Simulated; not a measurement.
# N6Ti2B2, BLYP: a self-consistent calculation at fixed positions

Program: an electronic-structure code (development build), plane waves with its own PAW datasets. The cell is a known structure type with other elements put in, at an estimated volume. It was generated, and needn't be a real material.

## Input

Lengths are in Å, energies in eV and positions fractional. Keys for the starting density, mixing and convergence are left out.

```yaml
crystal:
  lattice:
    - [2.34264568, 4.05758118, 0.0]
    - [-2.34264568, 4.05758118, 0.0]
    - [0.0, -2.7050505, 4.99698622]
  atoms:
    - { symbol: "N", position: [0.95163, 0.25, 0.75] }
    - { symbol: "N", position: [0.54837, 0.95163, 0.75] }
    - { symbol: "N", position: [0.25, 0.54837, 0.75] }
    - { symbol: "N", position: [0.04837, 0.75, 0.25] }
    - { symbol: "N", position: [0.45163, 0.04837, 0.25] }
    - { symbol: "N", position: [0.75, 0.45163, 0.25] }
    - { symbol: Ti, position: [0.0, 0.0, 0.0] }
    - { symbol: Ti, position: [0.5, 0.5, 0.5] }
    - { symbol: B, position: [0.25, 0.25, 0.75] }
    - { symbol: B, position: [0.75, 0.75, 0.25] }
kpoints:
  mp_grid: { grid: [5, 5, 4], shift: [0.0, 0.0, 0.0] }
magnetization:
  spin_polarized: false
scf:
  occupations: { method: tetrahedron }
  lower_state_search: "off"
hamiltonian:
  pseudopotentials: { kind: paw }
  xc: blyp
basis:
  ecutwfc: 420
```

## Result

- Free energy: -7639.9586 eV per cell, -763.9959 eV per atom (its zero depends on the PAW datasets)
- Valence electrons: 60
- k-points at the start of the run: 33
- Spin: not polarised

Electrons near each atom are the smooth valence density's integral over a sphere (radii in Å: N 1.02, Ti 1.40, B 1.15). The spheres may overlap, only waves up to 11 Å⁻¹ are summed, and the values aren't ionic charges.

| Atom | Electrons |
|---|---|
| N 1 | 5.05 |
| N 2 | 5.05 |
| N 3 | 5.05 |
| N 4 | 5.05 |
| N 5 | 5.05 |
| N 6 | 5.05 |
| Ti 7 | 11.41 |
| Ti 8 | 11.41 |
| B 9 | 4.94 |
| B 10 | 4.94 |

Long-wave Fourier components of the smooth valence density, as its integral over the cell times exp(-iG·r), in electrons:

| h k l | d, Å | Re | Im |
|---|---|---|---|
| 0 1 -1 | 3.568 | 9.96 | 0.00 |
| 1 0 -1 | 3.568 | 9.96 | 0.00 |
| 1 1 0 | 3.568 | 9.96 | 0.00 |
| 0 1 1 | 2.753 | 18.2 | 0.00 |
| 1 0 1 | 2.753 | 18.2 | 0.00 |
| 1 1 -2 | 2.753 | 18.2 | 0.00 |
| 0 0 2 | 2.498 | -7.15 | 0.00 |
| 1 2 -1 | 2.343 | 5.58 | 0.00 |
| 1 -1 0 | 2.343 | 5.59 | 0.00 |
| 2 1 -1 | 2.343 | 5.58 | 0.00 |
| 1 2 -2 | 2.121 | 11.6 | 0.00 |
| 1 -1 1 | 2.121 | -11.6 | 0.00 |
| 1 -1 -1 | 2.121 | 11.6 | 0.00 |
| 2 1 -2 | 2.121 | -11.6 | 0.00 |

This state isn't known to be the ground state.
